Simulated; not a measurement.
# MgCNi3, r2SCAN: a self-consistent calculation at fixed positions

Program: an electronic-structure code (development build), plane waves with its own PAW datasets. The cell is disordered. It was generated, and needn't be a real material.

## Input

Lengths are in Å, energies in eV and positions fractional. Keys for the starting density, mixing and convergence are left out.

```yaml
crystal:
  lattice:
    - [3.955323, 0.550266, 0.221312]
    - [0.076479, 3.391799, -0.257299]
    - [-0.384138, 0.026036, 4.114344]
  atoms:
    - { symbol: Mg, position: [0.950501, 0.448827, 0.72123] }
    - { symbol: C, position: [0.980791, 0.085781, 0.095607] }
    - { symbol: Ni, position: [0.498347, 0.159461, 0.920775] }
    - { symbol: Ni, position: [0.230174, 0.611705, 0.277442] }
    - { symbol: Ni, position: [0.659352, 0.966142, 0.417381] }
kpoints:
  mp_grid: { grid: [5, 5, 5], shift: [0.0, 0.0, 0.0] }
magnetization:
  spin_polarized: false
scf:
  occupations: { method: methfessel_paxton, width: 0.0147 }
  lower_state_search: "off"
hamiltonian:
  pseudopotentials: { kind: paw }
  xc: r2scan
basis:
  ecutwfc: 500
```

## Result

- Free energy: -19710.7441 eV per cell, -3942.1488 eV per atom (its zero depends on the PAW datasets)
- Energy extrapolated to zero smearing: -19710.7441 eV per cell
- Valence electrons: 68
- k-points at the start of the run: 63
- Spin: not polarised

Electrons near each atom are the smooth valence density's integral over a sphere (radii in Å: Mg 1.40, C 1.06, Ni 1.38). The spheres may overlap, only waves up to 11 Å⁻¹ are summed, and the values aren't ionic charges.

| Atom | Electrons |
|---|---|
| Mg 1 | 9.68 |
| C 2 | 3.75 |
| Ni 3 | 18.12 |
| Ni 4 | 18.07 |
| Ni 5 | 18.14 |

Long-wave Fourier components of the smooth valence density, as its integral over the cell times exp(-iG·r), in electrons:

| h k l | d, Å | Re | Im |
|---|---|---|---|
| 0 0 1 | 4.120 | -1.48 | -9.13 |
| 1 0 0 | 3.950 | -11.0 | 0.40 |
| 0 1 0 | 3.354 | 5.89 | -3.50 |
| 1 0 -1 | 2.888 | 4.22 | -8.63 |
| 1 0 1 | 2.816 | -14.4 | -6.87 |
| 1 1 0 | 2.775 | -12.8 | 26.3 |
| 0 1 -1 | 2.690 | -16.8 | -13.3 |
| 0 1 1 | 2.521 | 15.1 | -13.8 |
| 1 1 -1 | 2.383 | -9.95 | 11.0 |
| 1 -1 0 | 2.383 | -24.4 | 10.3 |
| 1 1 1 | 2.228 | 14.6 | -10.8 |
| 1 -1 1 | 2.092 | 18.5 | -16.8 |
| 0 0 2 | 2.060 | -3.76 | 18.7 |
| 1 -1 -1 | 2.035 | -15.2 | -17.8 |

This state isn't known to be the ground state.
